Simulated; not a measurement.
# Ba3In2O6, PBE: a self-consistent calculation at fixed positions

Program: an electronic-structure code (development build), plane waves with its own PAW datasets. The cell is a slab in vacuum. It was generated, and needn't be a real material.

## Input

Lengths are in Å, energies in eV and positions fractional. Keys for the starting density, mixing and convergence are left out.

```yaml
crystal:
  lattice:
    - [11.918588, 0.0, 0.0]
    - [-0.753387, -4.179462, 0.0]
    - [0.0, 0.0, 20.0922868]
  atoms:
    - { symbol: Ba, position: [0.021499, 0.506586, 0.49375472] }
    - { symbol: Ba, position: [0.387133, 0.669716, 0.46292048] }
    - { symbol: Ba, position: [0.672456, 0.336969, 0.53867757] }
    - { symbol: In, position: [0.80453, 0.901696, 0.41813462] }
    - { symbol: In, position: [0.271791, 0.124968, 0.5840847] }
    - { symbol: O, position: [0.873935, 0.934993, 0.51975714] }
    - { symbol: O, position: [0.83621, 0.370088, 0.41383502] }
    - { symbol: O, position: [0.178208, 0.123739, 0.48244849] }
    - { symbol: O, position: [0.216771, 0.586347, 0.58616498] }
    - { symbol: O, position: [0.6095, 0.801172, 0.43826473] }
    - { symbol: O, position: [0.456647, 0.188077, 0.55421765] }
kpoints:
  mp_grid: { grid: [2, 4, 1], shift: [0.5, 0.0, 0.0] }
magnetization:
  spin_polarized: false
scf:
  occupations: { method: fermi_dirac }
hamiltonian:
  pseudopotentials: { kind: paw }
  xc: pbe
basis:
  ecutwfc: 420
```

## Result

- Free energy: -32451.9233 eV per cell, -2950.1748 eV per atom (its zero depends on the PAW datasets)
- Energy extrapolated to zero smearing: -32451.9179 eV per cell
- Valence electrons: 92
- k-points at the start of the run: 4
- Spin: not polarised

Electrons near each atom are the smooth valence density's integral over a sphere (radii in Å: Ba 1.40, In 1.40, O 0.95). The spheres may overlap, only waves up to 11 Å⁻¹ are summed, and the values aren't ionic charges.

| Atom | Electrons |
|---|---|
| Ba 1 | 7.36 |
| Ba 2 | 7.32 |
| Ba 3 | 7.33 |
| In 4 | 11.51 |
| In 5 | 11.32 |
| O 6 | 5.52 |
| O 7 | 5.59 |
| O 8 | 5.48 |
| O 9 | 5.49 |
| O 10 | 5.47 |
| O 11 | 5.52 |

Long-wave Fourier components of the smooth valence density, as its integral over the cell times exp(-iG·r), in electrons:

| h k l | d, Å | Re | Im |
|---|---|---|---|
| 0 0 1 | 20.092 | -84.1 | -0.32 |
| 1 0 0 | 11.729 | 1.10 | 0.62 |
| 1 0 1 | 10.130 | 14.1 | -4.10 |
| 1 0 -1 | 10.130 | -16.3 | 2.89 |
| 0 0 2 | 10.046 | 63.1 | 0.63 |
| 1 0 2 | 7.630 | -23.5 | 6.36 |
| 1 0 -2 | 7.630 | 26.1 | -5.36 |
| 0 0 3 | 6.697 | -35.5 | -0.89 |
| 2 0 0 | 5.865 | -20.2 | 10.2 |
| 1 0 3 | 5.816 | 23.9 | -6.62 |
| 1 0 -3 | 5.816 | -27.6 | 6.23 |
| 2 0 1 | 5.630 | 20.7 | -10.8 |
| 2 0 -1 | 5.630 | 12.8 | -6.49 |
| 2 0 2 | 5.065 | -14.0 | 8.16 |

This state isn't known to be the ground state.
